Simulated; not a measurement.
# Se2PrCs, a composed functional: a self-consistent calculation at fixed positions

Program: an electronic-structure code (development build), plane waves with its own PAW datasets. The cell is a known structure type with other elements put in, at an estimated volume. It was generated, and needn't be a real material.

## Input

Lengths are in Å, energies in eV and positions fractional. Keys for the starting density, mixing and convergence are left out.

```yaml
crystal:
  lattice:
    - [4.3959, 0.0, 0.0]
    - [-2.19795, 3.806962, 0.0]
    - [-2.19795, 1.268987, 7.963806]
  atoms:
    - { symbol: Se, position: [0.23421, 0.76579, 0.70263] }
    - { symbol: Se, position: [0.76579, 0.23421, 0.29737] }
    - { symbol: Pr, position: [0.5, 0.5, 0.5] }
    - { symbol: Cs, position: [0.0, 0.0, 0.0] }
kpoints:
  mp_grid: { grid: [5, 5, 3], shift: [0.0, 0.0, 0.5] }
magnetization:
  spin_polarized: false
scf:
  occupations: { method: fermi_dirac }
  lower_state_search: standard
hamiltonian:
  pseudopotentials: { kind: paw }
  xc: { exchange: r2scan, correlation: pbesol }
basis:
  ecutwfc: 500
```

## Result

- Free energy: -23630.0055 eV per cell, -5907.5014 eV per atom (its zero depends on the PAW datasets)
- Energy extrapolated to zero smearing: -23629.8899 eV per cell
- Valence electrons: 54
- k-points at the start of the run: 24
- Spin: not polarised

Electrons near each atom are the smooth valence density's integral over a sphere (radii in Å: Se 1.40, Pr 1.40, Cs 1.40). The spheres may overlap, only waves up to 11 Å⁻¹ are summed, and the values aren't ionic charges.

| Atom | Electrons |
|---|---|
| Se 1 | 15.16 |
| Se 2 | 15.16 |
| Pr 3 | 10.29 |
| Cs 4 | 6.75 |

Long-wave Fourier components of the smooth valence density, as the integral over the cell of the density times exp(-iG·r), in electrons:

| h k l | d, Å | Re | Im |
|---|---|---|---|
| 0 0 1 | 7.964 | -12.6 | 0.00 |
| 0 0 2 | 3.982 | -8.95 | 0.00 |
| 0 1 0 | 3.760 | -0.38 | 0.00 |
| 1 0 0 | 3.760 | -0.38 | 0.00 |
| 1 -1 -1 | 3.760 | -0.38 | 0.00 |
| 0 1 1 | 3.627 | -12.9 | 0.00 |
| 1 0 -1 | 3.627 | -12.9 | 0.00 |
| 1 -1 0 | 3.627 | -12.9 | 0.00 |
| 1 0 1 | 3.210 | 30.7 | 0.00 |
| 0 1 -1 | 3.210 | 30.7 | 0.00 |
| 1 -1 -2 | 3.210 | 30.7 | 0.00 |
| 0 1 2 | 2.978 | 7.78 | 0.00 |
| 1 0 -2 | 2.978 | 7.78 | 0.00 |
| 1 -1 1 | 2.978 | 7.78 | 0.00 |

This state isn't known to be the ground state. Spin polarisation was switched off, and a magnetic state may lie much lower.
